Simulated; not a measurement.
# ReAg2Cl6, revPBE: a self-consistent calculation at fixed positions

Program: an electronic-structure code (development build), plane waves with its own PAW datasets. The cell is strained, with displaced atoms. It was generated, and needn't be a real material.

## Input

Lengths are in Å, energies in eV and positions fractional. Keys for the starting density, mixing and convergence are left out.

```yaml
crystal:
  lattice:
    - [6.500905, 0.001493, 0.046127]
    - [-3.249159, 5.608847, -0.009897]
    - [-3.210886, 1.882017, 5.500914]
  atoms:
    - { symbol: Re, position: [0.480304, 0.478595, 0.494257] }
    - { symbol: Ag, position: [0.764621, 0.251671, 0.311557] }
    - { symbol: Ag, position: [0.225367, 0.781512, 0.695873] }
    - { symbol: Cl, position: [0.36658, 0.259379, 0.250995] }
    - { symbol: Cl, position: [0.719918, 0.835852, 0.229378] }
    - { symbol: Cl, position: [0.154815, 0.644587, 0.257039] }
    - { symbol: Cl, position: [0.645394, 0.720758, 0.786327] }
    - { symbol: Cl, position: [0.241556, 0.15693, 0.728923] }
    - { symbol: Cl, position: [0.821444, 0.386426, 0.755216] }
kpoints:
  mp_grid: { grid: [4, 4, 3], shift: [0.0, 0.5, 0.0] }
magnetization:
  spin_polarized: false
scf:
  occupations: { method: fermi_dirac, width: 0.0201 }
  lower_state_search: "off"
hamiltonian:
  pseudopotentials: { kind: paw }
  xc: revpbe
basis:
  ecutwfc: 420
```

## Result

- Free energy: -32566.1097 eV per cell, -3618.4566 eV per atom (its zero depends on the PAW datasets)
- Energy extrapolated to zero smearing: -32566.1030 eV per cell
- Valence electrons: 95
- k-points at the start of the run: 24
- Spin: not polarised

Electrons near each atom are the smooth valence density's integral over a sphere (radii in Å: Re 1.40, Ag 1.40, Cl 1.28). The spheres may overlap, only waves up to 11 Å⁻¹ are summed, and the values aren't ionic charges.

| Atom | Electrons |
|---|---|
| Re 1 | 13.78 |
| Ag 2 | 17.88 |
| Ag 3 | 17.87 |
| Cl 4 | 6.32 |
| Cl 5 | 6.22 |
| Cl 6 | 6.27 |
| Cl 7 | 6.19 |
| Cl 8 | 6.34 |
| Cl 9 | 6.34 |

Long-wave Fourier components of the smooth valence density, as its integral over the cell times exp(-iG·r), in electrons:

| h k l | d, Å | Re | Im |
|---|---|---|---|
| 0 0 1 | 5.519 | -22.8 | -0.30 |
| 1 0 0 | 5.350 | -10.3 | -0.66 |
| 1 -1 -1 | 5.309 | -9.27 | 1.10 |
| 0 1 0 | 5.305 | -11.9 | -1.00 |
| 1 -1 0 | 4.673 | -12.0 | -6.05 |
| 0 1 1 | 4.654 | -13.2 | 6.70 |
| 1 0 -1 | 4.622 | -13.6 | 1.07 |
| 1 0 1 | 3.358 | 27.1 | 4.38 |
| 0 1 -1 | 3.323 | 28.2 | 1.39 |
| 1 -1 -2 | 3.318 | 27.7 | 5.65 |
| 2 -1 -1 | 3.250 | 23.4 | 3.13 |
| 1 1 0 | 3.242 | 25.2 | -0.83 |
| 1 -2 -1 | 3.241 | 26.6 | 4.24 |
| 1 -1 1 | 2.866 | 8.03 | 3.06 |

This state isn't known to be the ground state.
